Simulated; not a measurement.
# Ge2Ag2La2, PBE: a self-consistent calculation at fixed positions

Program: an electronic-structure code (development build), plane waves with its own PAW datasets. The cell is strained, with displaced atoms. It was generated, and needn't be a real material.

## Input

Lengths are in Å, energies in eV and positions fractional. Keys for the starting density, mixing and convergence are left out.

```yaml
crystal:
  lattice:
    - [2.276484, 3.895421, -0.06028]
    - [-2.335839, 3.92969, -0.022263]
    - [-0.065857, -0.082554, 7.974166]
  atoms:
    - { symbol: Ge, position: [0.334865, 0.338656, 0.455467] }
    - { symbol: Ge, position: [0.662282, 0.658193, 0.956953] }
    - { symbol: Ag, position: [0.351489, 0.338409, 4.2e-05] }
    - { symbol: Ag, position: [0.653838, 0.679375, 0.500132] }
    - { symbol: La, position: [0.004508, 0.002093, 0.245541] }
    - { symbol: La, position: [0.005073, 0.977812, 0.750391] }
kpoints:
  mp_grid: { grid: [5, 5, 3], shift: [0.0, 0.5, 0.0] }
magnetization:
  spin_polarized: false
scf:
  occupations: { method: fermi_dirac }
  lower_state_search: "off"
hamiltonian:
  pseudopotentials: { kind: paw }
  xc: pbe
basis:
  ecutwfc: 420
```

## Result

- Free energy: -36275.0094 eV per cell, -6045.8349 eV per atom (its zero depends on the PAW datasets)
- Energy extrapolated to zero smearing: -36274.9955 eV per cell
- Valence electrons: 88
- k-points at the start of the run: 38
- Spin: not polarised

Electrons near each atom are the smooth valence density's integral over a sphere (radii in Å: Ge 1.40, Ag 1.40, La 1.40). The spheres may overlap, only waves up to 11 Å⁻¹ are summed, and the values aren't ionic charges.

| Atom | Electrons |
|---|---|
| Ge 1 | 12.99 |
| Ge 2 | 13.03 |
| Ag 3 | 18.21 |
| Ag 4 | 18.20 |
| La 5 | 8.18 |
| La 6 | 8.19 |

Long-wave Fourier components of the smooth valence density, as the integral over the cell of the density times exp(-iG·r), in electrons:

| h k l | d, Å | Re | Im |
|---|---|---|---|
| 0 0 1 | 7.972 | 0.31 | -0.11 |
| 0 1 0 | 3.999 | -14.5 | 1.44 |
| 0 0 2 | 3.986 | 37.0 | 11.4 |
| 1 0 0 | 3.946 | -17.1 | -0.17 |
| 1 1 0 | 3.912 | -11.2 | 1.13 |
| 0 1 1 | 3.580 | -7.18 | -7.47 |
| 1 0 -1 | 3.572 | 4.62 | -5.35 |
| 0 1 -1 | 3.570 | 4.34 | -7.37 |
| 1 1 -1 | 3.541 | -2.15 | 6.81 |
| 1 0 1 | 3.502 | -5.36 | -5.30 |
| 1 1 1 | 3.483 | 6.74 | 6.96 |
| 1 0 -2 | 2.840 | -29.7 | 5.70 |
| 0 1 2 | 2.829 | -27.0 | -5.22 |
| 1 1 -2 | 2.822 | -24.5 | 4.86 |

This state isn't known to be the ground state.
